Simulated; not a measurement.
# Ir2Sn8Li2, a composed functional: a self-consistent calculation at fixed positions

Program: an electronic-structure code (development build), plane waves with its own PAW datasets. The cell is strained, with displaced atoms. It was generated, and needn't be a real material.

## Input

Lengths are in Å, energies in eV and positions fractional. Keys for the starting density, mixing and convergence are left out.

```yaml
crystal:
  lattice:
    - [0.004282, 6.599389, 0.012171]
    - [6.810016, 0.004282, -0.048962]
    - [3.449248, 3.291371, -5.769587]
  atoms:
    - { symbol: Ir, position: [0.236973, 0.258207, 0.496578] }
    - { symbol: Ir, position: [0.80154, 0.764996, 0.448888] }
    - { symbol: Sn, position: [0.673919, 0.539011, 0.26893] }
    - { symbol: Sn, position: [0.530137, 0.004772, 0.254309] }
    - { symbol: Sn, position: [0.00105, 0.222398, 0.308202] }
    - { symbol: Sn, position: [0.24715, 0.710924, 0.270448] }
    - { symbol: Sn, position: [0.808038, 0.299483, 0.754523] }
    - { symbol: Sn, position: [0.013131, 0.808631, 0.728666] }
    - { symbol: Sn, position: [0.45936, 0.95917, 0.702508] }
    - { symbol: Sn, position: [0.298384, 0.47543, 0.743947] }
    - { symbol: Li, position: [0.018096, 0.995229, 0.003233] }
    - { symbol: Li, position: [0.521261, 0.467781, 0.055875] }
kpoints:
  mp_grid: { grid: [3, 3, 3], shift: [0.5, 0.0, 0.0] }
magnetization:
  spin_polarized: false
scf:
  occupations: { method: fermi_dirac }
  lower_state_search: "off"
hamiltonian:
  pseudopotentials: { kind: paw }
  xc: { exchange: { pbe: 0.77, slater: 0.23 }, correlation: lyp }
basis:
  ecutwfc: 420
```

## Result

- Free energy: -71876.7737 eV per cell, -5989.7311 eV per atom (its zero depends on the PAW datasets)
- Energy extrapolated to zero smearing: -71876.7041 eV per cell
- Valence electrons: 152
- k-points at the start of the run: 14
- Spin: not polarised

Electrons near each atom are the smooth valence density's integral over a sphere (radii in Å: Ir 1.40, Sn 1.40, Li 1.40). The spheres may overlap, only waves up to 11 Å⁻¹ are summed, and the values aren't ionic charges.

| Atom | Electrons |
|---|---|
| Ir 1 | 16.13 |
| Ir 2 | 15.88 |
| Sn 3 | 12.37 |
| Sn 4 | 12.39 |
| Sn 5 | 12.32 |
| Sn 6 | 12.41 |
| Sn 7 | 12.28 |
| Sn 8 | 12.32 |
| Sn 9 | 12.27 |
| Sn 10 | 12.25 |
| Li 11 | 2.87 |
| Li 12 | 2.95 |

Long-wave Fourier components of the smooth valence density, as its integral over the cell times exp(-iG·r), in electrons:

| h k l | d, Å | Re | Im |
|---|---|---|---|
| 0 1 1 | 5.897 | 3.14 | 0.91 |
| 0 1 0 | 5.823 | 0.59 | 2.83 |
| 0 0 1 | 5.751 | -36.2 | -5.58 |
| 1 0 0 | 5.733 | 1.91 | -3.97 |
| 1 0 1 | 5.715 | 2.34 | 9.78 |
| 1 1 1 | 4.742 | 8.06 | 4.57 |
| 1 -1 0 | 4.736 | 5.13 | 4.24 |
| 1 -1 -1 | 3.679 | -20.9 | 3.77 |
| 1 1 2 | 3.672 | -20.2 | 5.85 |
| 1 1 0 | 3.645 | -10.1 | -2.25 |
| 1 -1 1 | 3.633 | -12.4 | -7.42 |
| 0 2 1 | 3.405 | -2.82 | 1.88 |
| 0 1 2 | 3.362 | 3.14 | -10.7 |
| 1 0 -1 | 3.320 | -11.9 | -2.27 |

This state isn't known to be the ground state.
